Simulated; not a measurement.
# DyH4, r2SCAN: a self-consistent calculation at fixed positions

Program: an electronic-structure code (development build), plane waves with its own PAW datasets. The cell is a crystal's, with a point defect. It was generated, and needn't be a real material.

## Input

Lengths are in Å, energies in eV and positions fractional. Keys for the starting density, mixing and convergence are left out.

```yaml
crystal:
  lattice:
    - [-2.599913, 5.168557, 2.575412]
    - [2.622924, 0.004117, 2.590189]
    - [2.622856, 2.593658, 0.004185]
  atoms:
    - { symbol: Dy, position: [0.496079, 0.471869, 0.017344] }
    - { symbol: H, position: [0.135102, 0.385775, 0.237239] }
    - { symbol: H, position: [0.647975, 0.867897, 0.228499] }
    - { symbol: H, position: [0.373315, 0.147769, 0.752271] }
    - { symbol: H, position: [0.887204, 0.622584, 0.750215] }
kpoints:
  mp_grid: { grid: [3, 6, 6], shift: [0.0, 0.0, 0.0] }
magnetization:
  spin_polarized: false
scf:
  occupations: { method: tetrahedron }
hamiltonian:
  pseudopotentials: { kind: paw }
  xc: r2scan
basis:
  ecutwfc: 500
```

## Result

- Free energy: -10675.2338 eV per cell, -2135.0468 eV per atom (its zero depends on the PAW datasets)
- Valence electrons: 24
- k-points at the start of the run: 56
- Spin: not polarised

Electrons near each atom are the smooth valence density's integral over a sphere (radii in Å: Dy 1.40, H 0.66). The spheres may overlap, only waves up to 11 Å⁻¹ are summed, and the values aren't ionic charges.

| Atom | Electrons |
|---|---|
| Dy 1 | 17.73 |
| H 2 | 0.54 |
| H 3 | 0.65 |
| H 4 | 0.68 |
| H 5 | 0.50 |

Long-wave Fourier components of the smooth valence density, as its integral over the cell times exp(-iG·r), in electrons:

| h k l | d, Å | Re | Im |
|---|---|---|---|
| 1 0 0 | 5.976 | -17.0 | -0.44 |
| 0 1 1 | 3.157 | -12.6 | -0.85 |
| 1 0 1 | 3.127 | -12.7 | 1.08 |
| 0 1 0 | 3.124 | -12.8 | -2.35 |
| 1 1 1 | 3.006 | 12.4 | 1.19 |
| 1 -1 0 | 2.999 | 12.8 | -1.89 |
| 0 0 1 | 2.999 | 12.8 | -1.39 |
| 2 0 0 | 2.988 | 12.4 | 0.62 |
| 1 -1 -1 | 2.617 | 8.74 | -0.29 |
| 2 0 1 | 2.588 | 8.64 | -0.46 |
| 1 1 0 | 2.584 | 8.45 | 2.52 |
| 2 -1 0 | 2.384 | -10.7 | 1.34 |
| 1 0 -1 | 2.383 | -10.5 | -1.34 |
| 2 1 1 | 2.377 | -10.4 | -1.19 |

This state isn't known to be the ground state.
